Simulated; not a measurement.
# Yb2Ir10, r2SCAN +U: a self-consistent calculation at fixed positions

Program: an electronic-structure code (development build), plane waves with its own PAW datasets. The cell is a known structure type with other elements put in, at an estimated volume. It was generated, and needn't be a real material.

## Input

Lengths are in Å, energies in eV and positions fractional. Keys for the starting density, mixing and convergence are left out.

```yaml
crystal:
  lattice:
    - [0.0, 3.58234711, 3.58234711]
    - [7.16469422, 0.0, 7.16469422]
    - [3.58234711, 3.58234711, 0.0]
  atoms:
    - { symbol: Yb, position: [0.0, 0.0, 0.0], spin: 1.0 }
    - { symbol: Yb, position: [0.0, 0.5, 0.0], spin: -1.0 }
    - { symbol: Ir, position: [0.25, 0.125, 0.25], spin: 1.0 }
    - { symbol: Ir, position: [0.25, 0.625, 0.25], spin: -1.0 }
    - { symbol: Ir, position: [0.625, 0.3125, 0.625], spin: 1.0 }
    - { symbol: Ir, position: [0.625, 0.8125, 0.625], spin: -1.0 }
    - { symbol: Ir, position: [0.125, 0.3125, 0.625], spin: 1.0 }
    - { symbol: Ir, position: [0.125, 0.8125, 0.625], spin: -1.0 }
    - { symbol: Ir, position: [0.625, 0.3125, 0.125], spin: 1.0 }
    - { symbol: Ir, position: [0.625, 0.8125, 0.125], spin: -1.0 }
    - { symbol: Ir, position: [0.625, 0.0625, 0.625], spin: 1.0 }
    - { symbol: Ir, position: [0.625, 0.5625, 0.625], spin: -1.0 }
kpoints:
  mp_grid: { grid: [4, 2, 4], shift: [0.0, 0.5, 0.0] }
magnetization:
  spin_polarized: true
scf:
  occupations: { method: fermi_dirac }
hamiltonian:
  pseudopotentials: { kind: paw }
  xc: r2scan
  hubbard:
    projectors: all-electron-ortho-atomic
    sites: [{ species: Yb, l: f, u_eff: 6.07 }]
basis:
  ecutwfc: 500
```

## Result

- Free energy: -147096.7366 eV per cell, -12258.0614 eV per atom (its zero depends on the PAW datasets)
- Energy extrapolated to zero smearing: -147096.4760 eV per cell
- Valence electrons: 218
- k-points at the start of the run: 16 (the crystal's symmetry wasn't imposed)
- Spin: collinear

Electrons near each atom are the smooth valence density's integral over a sphere (radii in Å: Yb 1.40, Ir 1.40). The spheres may overlap, only waves up to 11 Å⁻¹ are summed, and the values aren't ionic charges. The spin moments are the program's own, from other spheres that don't overlap.

| Atom | Electrons | Spin moment, μB |
|---|---|---|
| Yb 1 | 22.14 | 1.00 |
| Yb 2 | 22.14 | -1.00 |
| Ir 3 | 15.80 | 0.01 |
| Ir 4 | 15.80 | -0.01 |
| Ir 5 | 16.49 | 0.00 |
| Ir 6 | 16.49 | 0.00 |
| Ir 7 | 16.49 | 0.01 |
| Ir 8 | 16.49 | -0.01 |
| Ir 9 | 16.49 | 0.00 |
| Ir 10 | 16.49 | 0.00 |
| Ir 11 | 16.50 | 0.00 |
| Ir 12 | 16.50 | 0.00 |

Long-wave Fourier components of the smooth valence density, as its integral over the cell times exp(-iG·r), in electrons:

| h k l | d, Å | Re | Im |
|---|---|---|---|
| 0 0 1 | 4.136 | 2.44 | 10.4 |
| 0 2 0 | 4.136 | 2.47 | 10.4 |
| 1 0 0 | 4.136 | 2.44 | 10.4 |
| 1 2 1 | 4.136 | 2.44 | -10.4 |
| 0 2 1 | 3.582 | 12.7 | 0.01 |
| 1 0 1 | 3.582 | 12.7 | -0.01 |
| 1 2 0 | 3.582 | 12.7 | 0.01 |
| 0 2 -1 | 2.533 | 45.1 | 0.00 |
| 1 0 -1 | 2.533 | 45.1 | 0.00 |
| 1 2 2 | 2.533 | 45.1 | 0.00 |
| 1 4 1 | 2.533 | 45.1 | 0.00 |
| 1 -2 0 | 2.533 | 45.1 | 0.00 |
| 2 2 1 | 2.533 | 45.1 | 0.00 |
| 0 2 2 | 2.160 | 43.7 | 31.5 |

This state isn't known to be the ground state.
